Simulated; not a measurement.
# Ti2Sr2B2, a composed functional: a self-consistent calculation at fixed positions

Program: an electronic-structure code (development build), plane waves with its own PAW datasets. The cell is a known structure type with other elements put in, at an estimated volume. It was generated, and needn't be a real material.

## Input

Lengths are in Å, energies in eV and positions fractional. Keys for the starting density, mixing and convergence are left out.

```yaml
crystal:
  lattice:
    - [3.638462, 0.0, 0.0]
    - [1.819231, -7.917896, 0.0]
    - [0.0, 0.0, -3.519027]
  atoms:
    - { symbol: Ti, position: [0.41052, 0.17896, 0.75], spin: 1.0 }
    - { symbol: Ti, position: [0.58948, 0.82104, 0.25], spin: -1.0 }
    - { symbol: Sr, position: [0.19849, 0.60302, 0.75] }
    - { symbol: Sr, position: [0.80151, 0.39698, 0.25] }
    - { symbol: B, position: [0.9662, 0.0676, 0.25] }
    - { symbol: B, position: [0.0338, 0.9324, 0.75] }
kpoints:
  mp_grid: { grid: [5, 3, 5], shift: [0, 0, 0] }
magnetization:
  spin_polarized: true
scf:
  occupations: { method: gaussian, width: 0.0313 }
hamiltonian:
  pseudopotentials: { kind: paw }
  xc:
    exchange: pbe
    correlation: pbe
    exx: [{ coeff: 0.218, omega: 0.674 }, { coeff: 0.068 }]
basis:
  ecutwfc: 420
```

## Result

- Free energy: -12397.9047 eV per cell, -2066.3174 eV per atom (its zero depends on the PAW datasets)
- Energy extrapolated to zero smearing: -12397.9047 eV per cell
- Valence electrons: 50
- k-points at the start of the run: 24
- Spin: collinear
- Total spin moment of the cell: about 0.1 μB

Electrons near each atom are the smooth valence density's integral over a sphere (radii in Å: Ti 1.40, Sr 1.40, B 1.15). The spheres may overlap, only waves up to 11 Å⁻¹ are summed, and the values aren't ionic charges. The spin moments are the program's own, from other spheres that don't overlap.

| Atom | Electrons | Spin moment, μB |
|---|---|---|
| Ti 1 | 10.70 | 0.90 |
| Ti 2 | 10.70 | -0.88 |
| Sr 3 | 8.47 | -0.08 |
| Sr 4 | 8.47 | 0.08 |
| B 5 | 2.57 | -0.03 |
| B 6 | 2.57 | 0.03 |

Long-wave Fourier components of the smooth valence density, as its integral over the cell times exp(-iG·r), in electrons:

| h k l | d, Å | Re | Im |
|---|---|---|---|
| 0 1 0 | 7.918 | 0.52 | 0.00 |
| 0 2 0 | 3.959 | -5.24 | 0.00 |
| 1 0 0 | 3.546 | -6.99 | 0.00 |
| 1 1 0 | 3.546 | -6.99 | -0.01 |
| 0 1 1 | 3.216 | 6.38 | 0.00 |
| 0 1 -1 | 3.216 | -6.38 | 0.00 |
| 1 2 0 | 2.996 | -3.76 | 0.00 |
| 1 -1 0 | 2.996 | -3.76 | 0.00 |
| 0 3 0 | 2.639 | -9.18 | 0.00 |
| 0 2 1 | 2.630 | 15.8 | 0.00 |
| 0 2 -1 | 2.630 | -15.8 | 0.00 |
| 1 0 1 | 2.498 | 13.7 | 0.00 |
| 1 0 -1 | 2.498 | -13.7 | 0.00 |
| 1 1 1 | 2.498 | -13.7 | 0.00 |

This state isn't known to be the ground state.
